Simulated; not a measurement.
# VO, HSE06: a self-consistent calculation at fixed positions

Program: an electronic-structure code (development build), plane waves with its own PAW datasets. The cell is a known structure type with other elements put in, at an estimated volume. It was generated, and needn't be a real material.

## Input

Lengths are in Å, energies in eV and positions fractional. Keys for the starting density, mixing and convergence are left out.

```yaml
crystal:
  lattice:
    - [2.977227, 0.0, 0.0]
    - [0.0, 2.977227, 0.0]
    - [0.0, 0.0, 5.160526]
  atoms:
    - { symbol: V, position: [0.0, 0.0, 0.0], spin: 2.0 }
    - { symbol: O, position: [0.5, 0.5, 0.5], spin: 0.0 }
kpoints:
  mp_grid: { grid: [4, 4, 2], shift: [0, 0, 0] }
magnetization:
  spin_polarized: true
scf:
  occupations: { method: fermi_dirac, width: 0.033 }
hamiltonian:
  pseudopotentials: { kind: paw }
  xc: hse06
basis:
  ecutwfc: 420
```

## Result

The hybrid ran on the mesh above. Its free energy and density were then corrected to a 6×6×4 mesh, by adding the change that a PBE run showed between the two meshes.

- Free energy: -3472.6126 eV per cell, -1736.3063 eV per atom (its zero depends on the PAW datasets)
- Valence electrons: 19
- Spin: collinear
- Total spin moment of the cell: about 4.7 μB

Electrons near each atom are the smooth valence density's integral over a sphere (radii in Å: V 1.40, O 0.95). The spheres may overlap, only waves up to 11 Å⁻¹ are summed, and the values aren't ionic charges. The spin moments are the program's own, from other spheres that don't overlap.

| Atom | Electrons | Spin moment, μB |
|---|---|---|
| V 1 | 11.47 | 3.02 |
| O 2 | 5.22 | 1.30 |

Long-wave Fourier components of the smooth valence density, as its integral over the cell times exp(-iG·r), in electrons:

| h k l | d, Å | Re | Im |
|---|---|---|---|
| 0 0 1 | 5.160 | 5.24 | 0.00 |
| 0 1 0 | 2.977 | 3.75 | 0.00 |
| 1 0 0 | 2.977 | 3.75 | 0.00 |
| 0 0 2 | 2.580 | 11.4 | 0.00 |
| 0 1 1 | 2.579 | 11.3 | 0.00 |
| 0 1 -1 | 2.579 | 11.3 | 0.00 |
| 1 0 1 | 2.579 | 11.3 | 0.00 |
| 1 0 -1 | 2.579 | 11.3 | 0.00 |
| 1 1 0 | 2.105 | 9.40 | 0.00 |
| 1 -1 0 | 2.105 | 9.07 | 0.00 |
| 0 1 2 | 1.950 | 3.08 | 0.00 |
| 0 1 -2 | 1.950 | 3.08 | 0.00 |
| 1 0 2 | 1.950 | 3.08 | 0.00 |
| 1 0 -2 | 1.950 | 3.08 | 0.00 |

This state isn't known to be the ground state. A hybrid can settle in a wrong state on a partly filled d or f shell, so these values are doubtful.
